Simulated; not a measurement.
# Pd2YbGe, PBE: a self-consistent calculation at fixed positions

Program: an electronic-structure code (development build), plane waves with its own PAW datasets. The cell is a known structure type with other elements put in, then strained and with its atoms displaced. It was generated, and needn't be a real material.

## Input

Lengths are in Å, energies in eV and positions fractional. Keys for the starting density, mixing and convergence are left out.

```yaml
crystal:
  lattice:
    - [0.052483, 3.185124, 3.233212]
    - [3.227963, 0.097973, 3.187722]
    - [3.240008, 3.151679, 0.085928]
  atoms:
    - { symbol: Pd, position: [0.284798, 0.240246, 0.230974], spin: 1, spin_axis: [0.54441, 0.78974, 0.28272] }
    - { symbol: Pd, position: [0.7807, 0.756417, 0.740217], spin: 1, spin_axis: [-0.82699, -0.40281, 0.39222] }
    - { symbol: Yb, position: [0.528829, 0.456679, 0.518546], spin: 1, spin_axis: [0.54441, 0.78974, 0.28272] }
    - { symbol: Ge, position: [0.957903, 0.984124, 0.041073] }
kpoints:
  mp_grid: { grid: [5, 5, 5], shift: [0.0, 0.0, 0.5] }
magnetization:
  noncollinear: true
  spin_orbit: false
scf:
  occupations: { method: cold, width: 0.221 }
hamiltonian:
  pseudopotentials: { kind: paw }
  xc: pbe
basis:
  ecutwfc: 420
```

## Result

- Free energy: -32037.1313 eV per cell, -8009.2828 eV per atom (its zero depends on the PAW datasets)
- Energy extrapolated to zero smearing: -32037.1766 eV per cell
- Valence electrons: 74
- k-points at the start of the run: 63
- Spin: spinor wavefunctions
- Total spin moment of the cell: about (0.2, 0.3, 0.1) μB

Electrons near each atom are the smooth valence density's integral over a sphere (radii in Å: Pd 1.40, Yb 1.40, Ge 1.40). The spheres may overlap, only waves up to 11 Å⁻¹ are summed, and the values aren't ionic charges. The spin moments are the program's own, under a smooth weight round each atom that overlaps its neighbours', so an atom can show some of a neighbour's spin and they needn't add up to the total.

| Atom | Electrons | Spin moment (x, y, z), μB |
|---|---|---|
| Pd 1 | 17.52 | 0.00, 0.01, 0.00 |
| Pd 2 | 17.54 | 0.00, 0.00, 0.00 |
| Yb 3 | 22.48 | 0.23, 0.34, 0.12 |
| Ge 4 | 13.13 | 0.00, 0.00, 0.00 |

Long-wave Fourier components of the smooth valence density, as its integral over the cell times exp(-iG·r), in electrons:

| h k l | d, Å | Re | Im |
|---|---|---|---|
| 1 1 1 | 3.745 | -9.51 | 1.81 |
| 1 0 0 | 3.664 | -8.00 | 6.16 |
| 0 0 1 | 3.611 | -6.99 | -0.52 |
| 0 1 0 | 3.592 | -5.53 | -3.81 |
| 0 1 1 | 3.207 | 2.45 | -1.41 |
| 1 1 0 | 3.165 | 2.38 | 9.85 |
| 1 0 1 | 3.117 | 2.06 | -2.11 |
| 2 1 1 | 2.269 | 37.3 | -5.24 |
| 1 2 1 | 2.267 | 38.2 | 3.24 |
| 1 1 2 | 2.258 | 38.5 | -3.33 |
| 1 0 -1 | 2.239 | 36.6 | -1.97 |
| 1 -1 0 | 2.213 | 36.1 | -8.10 |
| 0 1 -1 | 2.176 | 35.8 | 6.24 |
| 1 2 2 | 1.952 | -2.23 | -1.86 |

This state isn't known to be the ground state.
